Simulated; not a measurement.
# Be6Pt2S4, revPBE: a self-consistent calculation at fixed positions

Program: an electronic-structure code (development build), plane waves with its own PAW datasets. The cell is a stack of two films. It was generated, and needn't be a real material.

## Input

Lengths are in Å, energies in eV and positions fractional. Keys for the starting density, mixing and convergence are left out.

```yaml
crystal:
  lattice:
    - [4.194744, -0.006054, -0.023672]
    - [0.004201, -2.914942, 0.041432]
    - [-0.07467, -0.188319, 13.633049]
  atoms:
    - { symbol: Be, position: [0.147307, 0.363672, 0.030597] }
    - { symbol: Be, position: [0.154436, 0.791557, 0.13918] }
    - { symbol: Be, position: [0.139391, 0.348551, 0.246409] }
    - { symbol: Be, position: [0.651649, 0.855764, 0.063202] }
    - { symbol: Be, position: [0.677494, 0.342785, 0.170419] }
    - { symbol: Be, position: [0.636814, 0.790519, 0.264695] }
    - { symbol: Pt, position: [0.814969, 0.360358, 0.488109] }
    - { symbol: Pt, position: [0.794354, 0.899825, 0.800853] }
    - { symbol: S, position: [0.071999, 0.871234, 0.595694] }
    - { symbol: S, position: [0.082956, 0.382068, 0.902242] }
    - { symbol: S, position: [0.499098, 0.869681, 0.369624] }
    - { symbol: S, position: [0.540264, 0.399454, 0.687066] }
kpoints:
  mp_grid: { grid: [4, 6, 2], shift: [0.0, 0.5, 0.0] }
magnetization:
  spin_polarized: false
scf:
  occupations: { method: fermi_dirac, width: 0.0141 }
  lower_state_search: "off"
hamiltonian:
  pseudopotentials: { kind: paw }
  xc: revpbe
basis:
  ecutwfc: 420
```

## Result

- Free energy: -29237.1473 eV per cell, -2436.4289 eV per atom (its zero depends on the PAW datasets)
- Energy extrapolated to zero smearing: -29237.1457 eV per cell
- Valence electrons: 72
- k-points at the start of the run: 24
- Spin: not polarised

Electrons near each atom are the smooth valence density's integral over a sphere (radii in Å: Be 1.31, Pt 1.40, S 1.32). The spheres may overlap, only waves up to 11 Å⁻¹ are summed, and the values aren't ionic charges.

| Atom | Electrons |
|---|---|
| Be 1 | 2.55 |
| Be 2 | 2.21 |
| Be 3 | 1.82 |
| Be 4 | 1.73 |
| Be 5 | 2.30 |
| Be 6 | 3.22 |
| Pt 7 | 17.02 |
| Pt 8 | 17.14 |
| S 9 | 5.35 |
| S 10 | 5.67 |
| S 11 | 5.69 |
| S 12 | 5.32 |

Long-wave Fourier components of the smooth valence density, as its integral over the cell times exp(-iG·r), in electrons:

| h k l | d, Å | Re | Im |
|---|---|---|---|
| 0 0 1 | 13.628 | -12.6 | 15.0 |
| 0 0 2 | 6.814 | 0.89 | 9.20 |
| 0 0 3 | 4.543 | -19.3 | -7.43 |
| 1 0 0 | 4.194 | 8.48 | 23.1 |
| 1 0 -1 | 4.022 | 9.84 | -15.5 |
| 1 0 1 | 3.996 | -9.60 | -2.59 |
| 1 0 -2 | 3.590 | 15.1 | -2.04 |
| 1 0 2 | 3.554 | -0.86 | 0.82 |
| 0 0 4 | 3.407 | 7.91 | -5.82 |
| 1 0 -3 | 3.099 | -22.1 | -22.4 |
| 1 0 3 | 3.065 | -0.59 | -13.8 |
| 0 1 0 | 2.914 | 0.92 | -1.19 |
| 0 1 1 | 2.866 | 2.28 | 12.1 |
| 0 1 -1 | 2.833 | 9.30 | 0.74 |

This state isn't known to be the ground state.
